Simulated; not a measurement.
# LaGa4, a composed functional: a self-consistent calculation at fixed positions

Program: an electronic-structure code (development build), plane waves with its own PAW datasets. The cell is a known structure type with other elements put in, then strained and with its atoms displaced. It was generated, and needn't be a real material.

## Input

Lengths are in Å, energies in eV and positions fractional. Keys for the starting density, mixing and convergence are left out.

```yaml
crystal:
  lattice:
    - [-0.003052, 4.400742, 0.007457]
    - [4.387953, -0.003052, 0.000441]
    - [2.191913, 2.189752, -5.35952]
  atoms:
    - { symbol: La, position: [0.111431, 0.111568, 0.714357] }
    - { symbol: Ga, position: [0.504597, 0.524166, 0.985834] }
    - { symbol: Ga, position: [0.895878, 0.347218, 0.218702] }
    - { symbol: Ga, position: [0.382729, 0.883488, 0.237155] }
    - { symbol: Ga, position: [0.726569, 0.747861, 0.506697] }
kpoints:
  mp_grid: { grid: [5, 5, 4], shift: [0.5, 0.0, 0.0] }
magnetization:
  spin_polarized: false
scf:
  occupations: { method: fermi_dirac, width: 0.0479 }
  lower_state_search: "off"
hamiltonian:
  pseudopotentials: { kind: paw }
  xc: { exchange: r2scan, correlation: pbesol }
basis:
  ecutwfc: 500
```

## Result

- Free energy: -21458.9182 eV per cell, -4291.7836 eV per atom (its zero depends on the PAW datasets)
- Energy extrapolated to zero smearing: -21458.9083 eV per cell
- Valence electrons: 63
- k-points at the start of the run: 51
- Spin: not polarised

Electrons near each atom are the smooth valence density's integral over a sphere (radii in Å: La 1.40, Ga 1.40). The spheres may overlap, only waves up to 11 Å⁻¹ are summed, and the values aren't ionic charges.

| Atom | Electrons |
|---|---|
| La 1 | 8.17 |
| Ga 2 | 12.30 |
| Ga 3 | 12.17 |
| Ga 4 | 12.16 |
| Ga 5 | 12.23 |

Long-wave Fourier components of the smooth valence density, as its integral over the cell times exp(-iG·r), in electrons:

| h k l | d, Å | Re | Im |
|---|---|---|---|
| 0 0 1 | 5.363 | 1.39 | -13.6 |
| 1 0 0 | 4.076 | -6.91 | 6.20 |
| 1 0 1 | 4.067 | -6.44 | -5.50 |
| 0 1 0 | 4.062 | -4.18 | 6.68 |
| 0 1 1 | 4.061 | -10.0 | -7.50 |
| 1 -1 0 | 3.109 | 4.38 | 5.17 |
| 1 1 1 | 3.105 | 3.92 | -0.16 |
| 1 0 -1 | 2.780 | -8.29 | -8.71 |
| 0 1 -1 | 2.772 | -9.99 | -8.07 |
| 0 1 2 | 2.772 | -15.0 | 11.0 |
| 1 0 2 | 2.771 | -11.4 | 7.52 |
| 1 -1 -1 | 2.693 | -5.35 | -20.4 |
| 1 1 0 | 2.690 | 0.00 | -23.1 |
| 1 -1 1 | 2.687 | -0.66 | 21.2 |

This state isn't known to be the ground state.
